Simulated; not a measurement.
# Ba3In2O6, a composed functional: a self-consistent calculation at fixed positions

Program: an electronic-structure code (development build), plane waves with its own PAW datasets. The cell is strained, with displaced atoms. It was generated, and needn't be a real material.

## Input

Lengths are in Å, energies in eV and positions fractional. Keys for the starting density, mixing and convergence are left out.

```yaml
crystal:
  lattice:
    - [0.044772, 4.252767, -0.051952]
    - [4.14745, 0.044772, 0.055959]
    - [1.951365, 2.283152, -10.80428]
  atoms:
    - { symbol: Ba, position: [0.497437, 0.495112, 0.00385] }
    - { symbol: In, position: [0.100517, 0.101514, 0.796522] }
    - { symbol: In, position: [0.889387, 0.90377, 0.206023] }
    - { symbol: O, position: [0.198914, 0.194292, 0.604874] }
    - { symbol: O, position: [0.804135, 0.814236, 0.395102] }
    - { symbol: Ba, position: [0.696181, 0.687877, 0.633664] }
    - { symbol: Ba, position: [0.303173, 0.321452, 0.365824] }
    - { symbol: O, position: [0.090292, 0.584418, 0.833113] }
    - { symbol: O, position: [0.590942, 0.083392, 0.834509] }
    - { symbol: O, position: [0.923344, 0.413627, 0.16886] }
    - { symbol: O, position: [0.412554, 0.913887, 0.172504] }
kpoints:
  mp_grid: { grid: [4, 5, 2], shift: [0.5, 0.0, 0.5] }
magnetization:
  spin_polarized: false
scf:
  occupations: { method: fermi_dirac, width: 0.1148 }
  lower_state_search: "off"
hamiltonian:
  pseudopotentials: { kind: paw }
  xc:
    exchange: { pbe: { weight: 1.0, kappa: 0.931, mu: 0.2196 } }
    correlation: { pbe: { weight: 1.0, beta: 0.0697 } }
basis:
  ecutwfc: 420
```

## Result

- Free energy: -32465.6283 eV per cell, -2951.4208 eV per atom (its zero depends on the PAW datasets)
- Energy extrapolated to zero smearing: -32465.6280 eV per cell
- Valence electrons: 92
- k-points at the start of the run: 20
- Spin: not polarised

Electrons near each atom are the smooth valence density's integral over a sphere (radii in Å: Ba 1.40, In 1.40, O 0.95). The spheres may overlap, only waves up to 11 Å⁻¹ are summed, and the values aren't ionic charges.

| Atom | Electrons |
|---|---|
| Ba 1 | 7.43 |
| In 2 | 11.77 |
| In 3 | 11.80 |
| O 4 | 5.62 |
| O 5 | 5.63 |
| Ba 6 | 7.38 |
| Ba 7 | 7.39 |
| O 8 | 5.66 |
| O 9 | 5.65 |
| O 10 | 5.67 |
| O 11 | 5.66 |

Long-wave Fourier components of the smooth valence density, as its integral over the cell times exp(-iG·r), in electrons:

| h k l | d, Å | Re | Im |
|---|---|---|---|
| 0 0 1 | 10.801 | 6.13 | -0.45 |
| 0 0 2 | 5.400 | -21.4 | 0.30 |
| 1 0 1 | 4.191 | 7.55 | 0.22 |
| 1 0 0 | 4.151 | 9.15 | 0.04 |
| 0 1 0 | 4.092 | 9.12 | -0.37 |
| 0 1 1 | 4.051 | 7.56 | -0.47 |
| 1 0 2 | 3.702 | -10.2 | 0.21 |
| 0 1 -1 | 3.636 | -10.4 | -0.25 |
| 1 0 -1 | 3.621 | -10.6 | -0.34 |
| 0 0 3 | 3.600 | -17.1 | 0.87 |
| 0 1 2 | 3.551 | -10.7 | 0.29 |
| 1 0 3 | 3.069 | -15.5 | -0.17 |
| 0 1 -2 | 3.033 | -15.6 | -0.60 |
| 1 1 1 | 3.001 | 16.2 | 0.29 |

This state isn't known to be the ground state.
